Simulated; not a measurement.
# Co2F5, PBE: a self-consistent calculation at fixed positions

Program: an electronic-structure code (development build), plane waves with its own PAW datasets. The cell is a crystal's, with a point defect. It was generated, and needn't be a real material.

## Input

Lengths are in Å, energies in eV and positions fractional. Keys for the starting density, mixing and convergence are left out.

```yaml
crystal:
  lattice:
    - [5.417281, -0.051442, -0.105677]
    - [-2.507565, 4.379678, -0.057441]
    - [-2.562554, 1.461489, 4.177838]
  atoms:
    - { symbol: Co, position: [0.014033, 0.023568, 0.008323], spin: -3.0 }
    - { symbol: Co, position: [0.559215, 0.507291, 0.538426], spin: 3.0 }
    - { symbol: F, position: [0.792991, 0.654558, 0.317651], spin: 0.0 }
    - { symbol: F, position: [0.773115, 0.877912, 0.623933], spin: 0.0 }
    - { symbol: F, position: [0.730871, 0.266773, 0.798702], spin: 0.0 }
    - { symbol: F, position: [0.258628, 0.35537, 0.777515], spin: 0.0 }
    - { symbol: F, position: [0.230769, 0.717685, 0.109768], spin: 0.0 }
kpoints:
  mp_grid: { grid: [4, 4, 4], shift: [0.0, 0.0, 0.5] }
magnetization:
  spin_polarized: true
scf:
  occupations: { method: fermi_dirac }
hamiltonian:
  pseudopotentials: { kind: paw }
  xc: pbe
basis:
  ecutwfc: 420
```

## Result

- Free energy: -14289.6930 eV per cell, -2041.3847 eV per atom (its zero depends on the PAW datasets)
- Energy extrapolated to zero smearing: -14289.6105 eV per cell
- Valence electrons: 69
- k-points at the start of the run: 32
- Spin: collinear
- Total spin moment of the cell: about 0.4 μB

Electrons near each atom are the smooth valence density's integral over a sphere (radii in Å: Co 1.39, F 0.96). The spheres may overlap, only waves up to 11 Å⁻¹ are summed, and the values aren't ionic charges. The spin moments are the program's own, from other spheres that don't overlap.

| Atom | Electrons | Spin moment, μB |
|---|---|---|
| Co 1 | 16.50 | -2.39 |
| Co 2 | 18.48 | 2.33 |
| F 3 | 6.75 | 0.06 |
| F 4 | 6.75 | 0.08 |
| F 5 | 6.93 | 0.16 |
| F 6 | 6.70 | -0.07 |
| F 7 | 6.65 | 0.00 |

Long-wave Fourier components of the smooth valence density, as its integral over the cell times exp(-iG·r), in electrons:

| h k l | d, Å | Re | Im |
|---|---|---|---|
| 1 0 0 | 4.359 | 3.23 | 9.82 |
| 1 -1 -1 | 4.233 | -2.03 | -0.57 |
| 0 0 1 | 4.161 | 1.23 | 9.38 |
| 0 1 0 | 4.149 | -4.93 | 3.18 |
| 1 0 -1 | 3.769 | 28.2 | -10.5 |
| 1 -1 0 | 3.689 | 27.8 | -1.80 |
| 0 1 1 | 3.525 | 37.6 | -6.72 |
| 2 -1 -1 | 2.707 | 11.9 | -5.63 |
| 1 1 0 | 2.599 | 19.9 | 0.09 |
| 1 0 1 | 2.579 | 17.8 | -18.8 |
| 0 1 -1 | 2.571 | 6.70 | -3.67 |
| 1 -1 -2 | 2.551 | 13.6 | 2.55 |
| 1 -2 -1 | 2.520 | 15.6 | 1.59 |
| 2 0 -1 | 2.305 | -0.56 | 6.25 |

This state isn't known to be the ground state.
